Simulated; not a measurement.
# Nb2Ni6, a composed functional +U: a self-consistent calculation at fixed positions

Program: an electronic-structure code (development build), plane waves with its own PAW datasets. The cell matches entry 1522733 of the Crystallography Open Database, at 1.013 times its volume per atom.

## Input

Lengths are in Å, energies in eV and positions fractional. Keys for the starting density, mixing and convergence are left out.

```yaml
crystal:
  lattice:
    - [5.13229371, 0.0, 0.0]
    - [0.0, 4.26854174, 0.0]
    - [0.0, 0.0, 4.55980694]
  atoms:
    - { symbol: Nb, position: [0.0, 0.0, 0.667] }
    - { symbol: Nb, position: [0.5, 0.5, 0.333] }
    - { symbol: Ni, position: [0.0, 0.5, 0.333] }
    - { symbol: Ni, position: [0.5, 0.0, 0.667] }
    - { symbol: Ni, position: [0.25, 0.0, 0.167] }
    - { symbol: Ni, position: [0.75, 0.0, 0.167] }
    - { symbol: Ni, position: [0.75, 0.5, 0.833] }
    - { symbol: Ni, position: [0.25, 0.5, 0.833] }
kpoints:
  mp_grid: { grid: [4, 4, 4], shift: [0.5, 0.5, 0.5] }
magnetization:
  spin_polarized: false
scf:
  occupations: { method: fermi_dirac }
  lower_state_search: "off"
hamiltonian:
  pseudopotentials: { kind: paw }
  xc: { exchange: { rpw86: 0.23, rpbe: 0.77 }, correlation: pbe }
  hubbard:
    projectors: all-electron-ortho-atomic
    sites: [{ species: Ni, l: d, u_eff: 6.79 }]
basis:
  ecutwfc: 420
```

## Result

- Free energy: -44215.6808 eV per cell, -5526.9601 eV per atom (its zero depends on the PAW datasets)
- Energy extrapolated to zero smearing: -44215.5912 eV per cell
- Valence electrons: 134
- k-points at the start of the run: 8
- Spin: not polarised

Electrons near each atom are the smooth valence density's integral over a sphere (radii in Å: Nb 1.40, Ni 1.38). The spheres may overlap, only waves up to 11 Å⁻¹ are summed, and the values aren't ionic charges.

| Atom | Electrons |
|---|---|
| Nb 1 | 11.43 |
| Nb 2 | 11.43 |
| Ni 3 | 18.02 |
| Ni 4 | 18.02 |
| Ni 5 | 18.05 |
| Ni 6 | 18.05 |
| Ni 7 | 18.05 |
| Ni 8 | 18.05 |

Eigenvalues of the Hubbard occupation matrices (for one spin):

- Ni 3 3d: 0.89 0.90 0.90 0.92 0.92
- Ni 4 3d: 0.89 0.90 0.90 0.92 0.92
- Ni 5 3d: 0.88 0.90 0.90 0.92 0.92
- Ni 6 3d: 0.88 0.90 0.90 0.92 0.92
- Ni 7 3d: 0.88 0.90 0.90 0.92 0.92
- Ni 8 3d: 0.88 0.90 0.90 0.92 0.92

Long-wave Fourier components of the smooth valence density, as its integral over the cell times exp(-iG·r), in electrons:

| h k l | d, Å | Re | Im |
|---|---|---|---|
| 0 0 1 | 4.560 | 6.33 | 0.00 |
| 1 0 1 | 3.409 | 0.00 | -11.9 |
| 1 0 -1 | 3.409 | 0.00 | 11.9 |
| 1 1 0 | 3.282 | -13.9 | 0.00 |
| 1 -1 0 | 3.282 | -13.9 | 0.00 |
| 0 1 1 | 3.116 | 0.00 | -12.2 |
| 0 1 -1 | 3.116 | 0.00 | 12.2 |
| 1 1 1 | 2.664 | 7.08 | 0.00 |
| 1 1 -1 | 2.664 | 7.08 | 0.00 |
| 1 -1 1 | 2.664 | 7.08 | 0.00 |
| 1 -1 -1 | 2.664 | 7.08 | 0.00 |
| 2 0 0 | 2.566 | -14.1 | 0.00 |
| 0 0 2 | 2.280 | -39.8 | 0.00 |
| 2 0 1 | 2.236 | -38.9 | 0.00 |

This state isn't known to be the ground state.
